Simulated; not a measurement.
# O4Rb4Hg2, revPBE: a self-consistent calculation at fixed positions

Program: an electronic-structure code (development build), plane waves with its own PAW datasets. The cell is a slab in vacuum. It was generated, and needn't be a real material.

## Input

Lengths are in Å, energies in eV and positions fractional. Keys for the starting density, mixing and convergence are left out.

```yaml
crystal:
  lattice:
    - [4.269495, 0.0, 0.0]
    - [-2.426551, 7.488605, 0.0]
    - [0.0, 0.0, 24.51179088]
  atoms:
    - { symbol: O, position: [0.0016, 0.874949, 0.48226887] }
    - { symbol: O, position: [0.079477, 0.023455, 0.65322811] }
    - { symbol: O, position: [0.191021, 0.355876, 0.44260175] }
    - { symbol: O, position: [0.281471, 0.496613, 0.61463219] }
    - { symbol: Rb, position: [0.660096, 0.336879, 0.34677189] }
    - { symbol: Rb, position: [0.785031, 0.453008, 0.52093652] }
    - { symbol: Rb, position: [0.359517, 0.721525, 0.41119543] }
    - { symbol: Rb, position: [0.525804, 0.909074, 0.58441252] }
    - { symbol: Hg, position: [0.083574, 0.107597, 0.47327504] }
    - { symbol: Hg, position: [0.245082, 0.285455, 0.63091877] }
kpoints:
  mp_grid: { grid: [5, 3, 1], shift: [0.0, 0.5, 0.0] }
magnetization:
  spin_polarized: false
scf:
  occupations: { method: methfessel_paxton, width: 0.0687 }
  lower_state_search: "off"
hamiltonian:
  pseudopotentials: { kind: paw }
  xc: revpbe
efield:
  axis: 3
  dipole_correction: true
basis:
  ecutwfc: 420
```

## Result

- Free energy: -43005.7978 eV per cell, -4300.5798 eV per atom (its zero depends on the PAW datasets)
- Energy extrapolated to zero smearing: -43005.7953 eV per cell
- Valence electrons: 100
- k-points at the start of the run: 8
- Spin: not polarised

Electrons near each atom are the smooth valence density's integral over a sphere (radii in Å: O 0.95, Rb 1.40, Hg 1.40). The spheres may overlap, only waves up to 11 Å⁻¹ are summed, and the values aren't ionic charges.

| Atom | Electrons |
|---|---|
| O 1 | 5.74 |
| O 2 | 5.45 |
| O 3 | 5.57 |
| O 4 | 5.84 |
| Rb 5 | 7.44 |
| Rb 6 | 7.48 |
| Rb 7 | 7.47 |
| Rb 8 | 7.47 |
| Hg 9 | 19.22 |
| Hg 10 | 19.46 |

Long-wave Fourier components of the smooth valence density, as its integral over the cell times exp(-iG·r), in electrons:

| h k l | d, Å | Re | Im |
|---|---|---|---|
| 0 0 1 | 24.512 | -81.4 | 11.1 |
| 0 0 2 | 12.256 | 38.8 | -13.3 |
| 0 0 3 | 8.171 | 0.11 | 2.82 |
| 0 1 0 | 7.489 | 4.56 | -27.7 |
| 0 1 1 | 7.162 | 1.71 | 22.7 |
| 0 1 -1 | 7.162 | -13.3 | 17.4 |
| 0 1 2 | 6.390 | -1.19 | -4.22 |
| 0 1 -2 | 6.390 | 18.8 | -2.45 |
| 0 0 4 | 6.128 | -14.8 | 15.5 |
| 0 1 3 | 5.521 | -6.76 | -14.1 |
| 0 1 -3 | 5.521 | -16.8 | -4.18 |
| 0 0 5 | 4.902 | 5.24 | -31.1 |
| 0 1 4 | 4.742 | 18.4 | 18.7 |
| 0 1 -4 | 4.742 | 7.51 | -1.94 |

This state isn't known to be the ground state.
